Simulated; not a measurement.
# ZrGe6Fe6, r2SCAN: a self-consistent calculation at fixed positions

Program: an electronic-structure code (development build), plane waves with its own PAW datasets. The cell is a crystal's, with a point defect. It was generated, and needn't be a real material.

## Input

Lengths are in Å, energies in eV and positions fractional. Keys for the starting density, mixing and convergence are left out.

```yaml
crystal:
  lattice:
    - [5.134832, -0.001005, -0.0069]
    - [-2.568287, 4.45601, -0.0048]
    - [-0.011006, -0.015195, 8.149062]
  atoms:
    - { symbol: Zr, position: [0.988919, 0.024146, 0.957389] }
    - { symbol: Ge, position: [0.394523, 0.665993, 0.504673] }
    - { symbol: Ge, position: [0.672806, 0.351792, 0.469661] }
    - { symbol: Ge, position: [0.35733, 0.650314, 0.030127] }
    - { symbol: Fe, position: [0.63798, 0.300306, 0.975458] }
    - { symbol: Ge, position: [0.054269, 0.042721, 0.338964] }
    - { symbol: Ge, position: [0.028364, 0.051781, 0.655064] }
    - { symbol: Ge, position: [0.49632, 0.018954, 0.211938] }
    - { symbol: Fe, position: [0.463512, 0.45567, 0.24006] }
    - { symbol: Fe, position: [0.038184, 0.554997, 0.230609] }
    - { symbol: Fe, position: [0.040829, 0.467881, 0.707322] }
    - { symbol: Fe, position: [0.578629, 0.584647, 0.734884] }
    - { symbol: Fe, position: [0.458825, 0.00935, 0.698518] }
kpoints:
  mp_grid: { grid: [4, 4, 3], shift: [0.0, 0.0, 0.0] }
magnetization:
  spin_polarized: false
scf:
  occupations: { method: fermi_dirac }
  lower_state_search: "off"
hamiltonian:
  pseudopotentials: { kind: paw }
  xc: r2scan
basis:
  ecutwfc: 500
```

## Result

- Free energy: -56919.9979 eV per cell, -4378.4614 eV per atom (its zero depends on the PAW datasets)
- Energy extrapolated to zero smearing: -56919.7401 eV per cell
- Valence electrons: 192
- k-points at the start of the run: 26
- Spin: not polarised

Electrons near each atom are the smooth valence density's integral over a sphere (radii in Å: Zr 1.40, Ge 1.40, Fe 1.40). The spheres may overlap, only waves up to 11 Å⁻¹ are summed, and the values aren't ionic charges.

| Atom | Electrons |
|---|---|
| Zr 1 | 9.98 |
| Ge 2 | 13.43 |
| Ge 3 | 13.22 |
| Ge 4 | 13.54 |
| Fe 5 | 15.72 |
| Ge 6 | 13.11 |
| Ge 7 | 13.53 |
| Ge 8 | 13.56 |
| Fe 9 | 16.40 |
| Fe 10 | 16.06 |
| Fe 11 | 16.10 |
| Fe 12 | 16.01 |
| Fe 13 | 15.98 |

Long-wave Fourier components of the smooth valence density, as its integral over the cell times exp(-iG·r), in electrons:

| h k l | d, Å | Re | Im |
|---|---|---|---|
| 0 0 1 | 8.149 | -6.55 | 1.55 |
| 0 1 0 | 4.455 | -19.3 | -8.06 |
| 1 -1 0 | 4.450 | -8.47 | 1.81 |
| 1 0 0 | 4.448 | -23.4 | -8.02 |
| 0 0 2 | 4.074 | -28.5 | -20.3 |
| 0 1 -1 | 3.915 | -0.57 | -7.93 |
| 1 0 -1 | 3.911 | 3.11 | 0.36 |
| 1 -1 -1 | 3.906 | 0.90 | -3.87 |
| 1 -1 1 | 3.905 | -12.6 | 1.05 |
| 0 1 1 | 3.903 | -3.38 | 4.74 |
| 1 0 1 | 3.898 | -14.7 | 5.43 |
| 0 1 -2 | 3.012 | -7.20 | -5.61 |
| 1 0 -2 | 3.011 | 2.39 | 3.50 |
| 1 -1 -2 | 3.006 | -12.9 | -13.2 |

This state isn't known to be the ground state.
